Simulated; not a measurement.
# H2SnNbGa2Ca2, PBE: a self-consistent calculation at fixed positions

Program: an electronic-structure code (development build), plane waves with its own PAW datasets. The cell is a crystal's, with a point defect. It was generated, and needn't be a real material.

## Input

Lengths are in Å, energies in eV and positions fractional. Keys for the starting density, mixing and convergence are left out.

```yaml
crystal:
  lattice:
    - [6.54286, 4.123468, 0.01386]
    - [-1.962151, 3.744491, -0.014965]
    - [0.016328, -0.01015, 4.811907]
  atoms:
    - { symbol: H, position: [0.325899, 0.023484, 0.961511] }
    - { symbol: H, position: [0.847157, 0.485908, 0.967658] }
    - { symbol: Sn, position: [0.167198, 0.565446, 0.460228] }
    - { symbol: Nb, position: [0.664805, 0.014855, 0.457499] }
    - { symbol: Ga, position: [0.330132, 0.002013, 0.605968] }
    - { symbol: Ga, position: [0.824898, 0.49147, 0.585637] }
    - { symbol: Ca, position: [0.018274, 0.00478, 0.00924] }
    - { symbol: Ca, position: [0.495363, 0.485597, 0.978478] }
kpoints:
  mp_grid: { grid: [3, 4, 4], shift: [0.5, 0.0, 0.5] }
magnetization:
  spin_polarized: false
scf:
  occupations: { method: fermi_dirac }
  lower_state_search: "off"
hamiltonian:
  pseudopotentials: { kind: paw }
  xc: pbe
total_charge: 2
basis:
  ecutwfc: 420
```

## Result

- Free energy: -21823.8586 eV per cell, -2727.9823 eV per atom (its zero depends on the PAW datasets)
- Energy extrapolated to zero smearing: -21823.7560 eV per cell
- Valence electrons: 73
- k-points at the start of the run: 24
- Spin: not polarised

Electrons near each atom are the smooth valence density's integral over a sphere (radii in Å: H 0.66, Sn 1.40, Nb 1.40, Ga 1.40, Ca 1.40). The spheres may overlap, only waves up to 11 Å⁻¹ are summed, and the values aren't ionic charges.

| Atom | Electrons |
|---|---|
| H 1 | 0.63 |
| H 2 | 0.58 |
| Sn 3 | 12.27 |
| Nb 4 | 11.09 |
| Ga 5 | 12.24 |
| Ga 6 | 12.18 |
| Ca 7 | 8.33 |
| Ca 8 | 8.32 |

Long-wave Fourier components of the smooth valence density, as its integral over the cell times exp(-iG·r), in electrons:

| h k l | d, Å | Re | Im |
|---|---|---|---|
| 1 0 0 | 7.709 | 0.12 | -2.23 |
| 0 0 1 | 4.812 | -21.6 | 8.29 |
| 0 1 0 | 4.214 | -0.51 | 1.54 |
| 1 0 1 | 4.090 | 0.16 | -2.92 |
| 1 0 -1 | 4.074 | -1.07 | 1.42 |
| 2 0 0 | 3.855 | -8.10 | 1.36 |
| 1 1 0 | 3.828 | -1.50 | -2.48 |
| 1 -1 0 | 3.580 | -9.89 | -7.67 |
| 0 1 -1 | 3.182 | 0.31 | -3.13 |
| 0 1 1 | 3.159 | 2.50 | -2.90 |
| 2 0 1 | 3.014 | 13.7 | -3.15 |
| 1 1 -1 | 3.002 | 7.74 | 1.76 |
| 2 0 -1 | 3.002 | 38.1 | 3.96 |
| 1 1 1 | 2.989 | 33.3 | -4.98 |

This state isn't known to be the ground state.
